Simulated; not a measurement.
# SLu, r2SCAN: a self-consistent calculation at fixed positions

Program: an electronic-structure code (development build), plane waves with its own PAW datasets. The cell matches entry 1539769 of the Crystallography Open Database, at 0.991 times its volume per atom.

## Input

Lengths are in Å, energies in eV and positions fractional. Keys for the starting density, mixing and convergence are left out.

```yaml
crystal:
  lattice:
    - [0.0, 2.67028389, 2.67028389]
    - [2.67028389, 0.0, 2.67028389]
    - [2.67028389, 2.67028389, 0.0]
  atoms:
    - { symbol: S, position: [0.5, 0.5, 0.5] }
    - { symbol: Lu, position: [0.0, 0.0, 0.0] }
kpoints:
  mp_grid: { grid: [6, 6, 6], shift: [0.0, 0.0, 0.0] }
magnetization:
  spin_polarized: false
scf:
  occupations: { method: fermi_dirac }
  lower_state_search: "off"
hamiltonian:
  pseudopotentials: { kind: paw }
  xc: r2scan
basis:
  ecutwfc: 500
```

## Result

- Free energy: -15653.7058 eV per cell, -7826.8529 eV per atom (its zero depends on the PAW datasets)
- Energy extrapolated to zero smearing: -15653.6986 eV per cell
- Valence electrons: 31
- k-points at the start of the run: 16
- Spin: not polarised

Electrons near each atom are the smooth valence density's integral over a sphere (radii in Å: S 1.32, Lu 1.40). The spheres may overlap, only waves up to 11 Å⁻¹ are summed, and the values aren't ionic charges.

| Atom | Electrons |
|---|---|
| S 1 | 5.64 |
| Lu 2 | 23.04 |

Long-wave Fourier components of the smooth valence density, as its integral over the cell times exp(-iG·r), in electrons:

| h k l | d, Å | Re | Im |
|---|---|---|---|
| 0 0 1 | 3.083 | 14.7 | 0.00 |
| 0 1 0 | 3.083 | 14.7 | 0.00 |
| 1 0 0 | 3.083 | 14.7 | 0.00 |
| 1 1 1 | 3.083 | 14.7 | 0.00 |
| 0 1 1 | 2.670 | 18.1 | 0.00 |
| 1 0 1 | 2.670 | 18.1 | 0.00 |
| 1 1 0 | 2.670 | 18.1 | 0.00 |
| 1 2 1 | 1.888 | 12.4 | 0.00 |
| 2 1 1 | 1.888 | 12.4 | 0.00 |
| 0 1 -1 | 1.888 | 12.4 | 0.00 |
| 1 0 -1 | 1.888 | 12.4 | 0.00 |
| 1 1 2 | 1.888 | 12.4 | 0.00 |
| 1 -1 0 | 1.888 | 12.4 | 0.00 |
| 1 2 2 | 1.610 | 9.53 | 0.00 |

This state isn't known to be the ground state.
